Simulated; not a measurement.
# O6FeNb, B3LYP: a self-consistent calculation at fixed positions

Program: an electronic-structure code (development build), plane waves with its own PAW datasets. The cell is a known structure type with other elements put in, at an estimated volume. It was generated, and needn't be a real material.

## Input

Lengths are in Å, energies in eV and positions fractional. Keys for the starting density, mixing and convergence are left out.

```yaml
crystal:
  lattice:
    - [2.487538, 4.308538, 0.0]
    - [-2.487538, 4.308538, 0.0]
    - [0.0, -2.872358, 4.348861]
  atoms:
    - { symbol: O, position: [0.3557, 0.1713, 0.2649] }
    - { symbol: O, position: [0.7379, 0.3557, 0.2649] }
    - { symbol: O, position: [0.1713, 0.7379, 0.2649] }
    - { symbol: O, position: [0.6443, 0.8287, 0.7351] }
    - { symbol: O, position: [0.2621, 0.6443, 0.7351] }
    - { symbol: O, position: [0.8287, 0.2621, 0.7351] }
    - { symbol: Fe, position: [0.0, 0.0, 0.0] }
    - { symbol: Nb, position: [0.5, 0.5, 0.5] }
kpoints:
  mp_grid: { grid: [3, 3, 3], shift: [0, 0, 0] }
magnetization:
  spin_polarized: false
scf:
  occupations: { method: fermi_dirac }
hamiltonian:
  pseudopotentials: { kind: paw }
  xc: b3lyp
basis:
  ecutwfc: 420
```

## Result

The hybrid ran on the mesh above. Its free energy and density were then corrected to a 5×5×4 mesh, by adding the change that a BLYP run showed between the two meshes.

- Free energy: -12452.4200 eV per cell, -1556.5525 eV per atom (its zero depends on the PAW datasets)
- Valence electrons: 65
- k-points at the start of the run: 6
- Spin: not polarised

Electrons near each atom are the smooth valence density's integral over a sphere (radii in Å: O 0.95, Fe 1.40, Nb 1.40). The spheres may overlap, only waves up to 11 Å⁻¹ are summed, and the values aren't ionic charges.

| Atom | Electrons |
|---|---|
| O 1 | 5.71 |
| O 2 | 5.71 |
| O 3 | 5.71 |
| O 4 | 5.71 |
| O 5 | 5.71 |
| O 6 | 5.71 |
| Fe 7 | 16.27 |
| Nb 8 | 14.69 |

Long-wave Fourier components of the smooth valence density, as its integral over the cell times exp(-iG·r), in electrons:

| h k l | d, Å | Re | Im |
|---|---|---|---|
| 0 0 1 | 4.349 | 1.13 | 0.00 |
| 1 0 0 | 4.091 | 1.90 | 0.00 |
| 0 1 0 | 4.091 | 1.90 | 0.00 |
| 1 1 -1 | 4.091 | 1.90 | 0.00 |
| 1 0 -1 | 3.595 | 26.7 | 0.00 |
| 0 1 -1 | 3.595 | 26.7 | 0.00 |
| 1 1 0 | 3.595 | 26.7 | 0.00 |
| 0 1 1 | 2.600 | 10.7 | 0.00 |
| 1 0 1 | 2.600 | 10.7 | 0.00 |
| 1 1 -2 | 2.600 | 10.7 | 0.00 |
| 1 -1 0 | 2.487 | 5.75 | 0.00 |
| 2 1 -1 | 2.487 | 5.75 | 0.00 |
| 1 2 -1 | 2.487 | 5.75 | 0.00 |
| 1 0 -2 | 2.232 | 5.16 | 0.00 |

This state isn't known to be the ground state.
